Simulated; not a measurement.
# TiS2Li, a composed functional: a self-consistent calculation at fixed positions

Program: an electronic-structure code (development build), plane waves with its own PAW datasets. The cell is strained, with displaced atoms. It was generated, and needn't be a real material.

## Input

Lengths are in Å, energies in eV and positions fractional. Keys for the starting density, mixing and convergence are left out.

```yaml
crystal:
  lattice:
    - [1.774556, 3.026677, -0.003817]
    - [-1.766104, 3.021797, -0.001624]
    - [-0.003923, -0.00562, 6.285017]
  atoms:
    - { symbol: Ti, position: [0.013198, 0.960209, 0.995187], spin: 1.0 }
    - { symbol: S, position: [0.288931, 0.380475, 0.225322] }
    - { symbol: S, position: [0.609106, 0.689171, 0.764328] }
    - { symbol: Li, position: [0.010766, 0.982773, 0.507829] }
kpoints:
  mp_grid: { grid: [6, 6, 3], shift: [0, 0, 0] }
magnetization:
  spin_polarized: true
scf:
  occupations: { method: fermi_dirac }
hamiltonian:
  pseudopotentials: { kind: paw }
  xc: { preset: r2scan0, exx: 0.158 }
basis:
  ecutwfc: 500
```

## Result

- Free energy: -4526.3400 eV per cell, -1131.5850 eV per atom (its zero depends on the PAW datasets)
- Energy extrapolated to zero smearing: -4526.3399 eV per cell
- Valence electrons: 27
- k-points at the start of the run: 56
- Spin: collinear
- Total spin moment of the cell: about 1.0 μB

Electrons near each atom are the smooth valence density's integral over a sphere (radii in Å: Ti 1.40, S 1.32, Li 1.40). The spheres may overlap, only waves up to 11 Å⁻¹ are summed, and the values aren't ionic charges. The spin moments are the program's own, from other spheres that don't overlap.

| Atom | Electrons | Spin moment, μB |
|---|---|---|
| Ti 1 | 10.97 | 0.75 |
| S 2 | 5.50 | -0.01 |
| S 3 | 5.52 | -0.01 |
| Li 4 | 2.69 | 0.00 |

Long-wave Fourier components of the smooth valence density, as its integral over the cell times exp(-iG·r), in electrons:

| h k l | d, Å | Re | Im |
|---|---|---|---|
| 0 0 1 | 6.285 | 9.09 | 0.48 |
| 0 0 2 | 3.143 | 3.69 | -0.12 |
| 1 0 0 | 3.059 | 6.36 | -1.70 |
| 0 1 0 | 3.052 | 5.90 | 2.75 |
| 1 1 0 | 3.024 | 6.85 | 1.06 |
| 1 0 -1 | 2.753 | 8.29 | 0.27 |
| 1 0 1 | 2.749 | 1.20 | -1.62 |
| 0 1 1 | 2.745 | 0.80 | 2.58 |
| 0 1 -1 | 2.745 | 8.10 | 0.34 |
| 1 1 -1 | 2.727 | 0.54 | 0.46 |
| 1 1 1 | 2.723 | 8.56 | 1.85 |
| 1 0 -2 | 2.194 | 8.55 | -0.24 |
| 1 0 2 | 2.190 | 7.59 | -0.17 |
| 0 1 2 | 2.189 | 7.45 | 1.59 |

This state isn't known to be the ground state. A hybrid can settle in a wrong state on a partly filled d or f shell, so these values are doubtful.
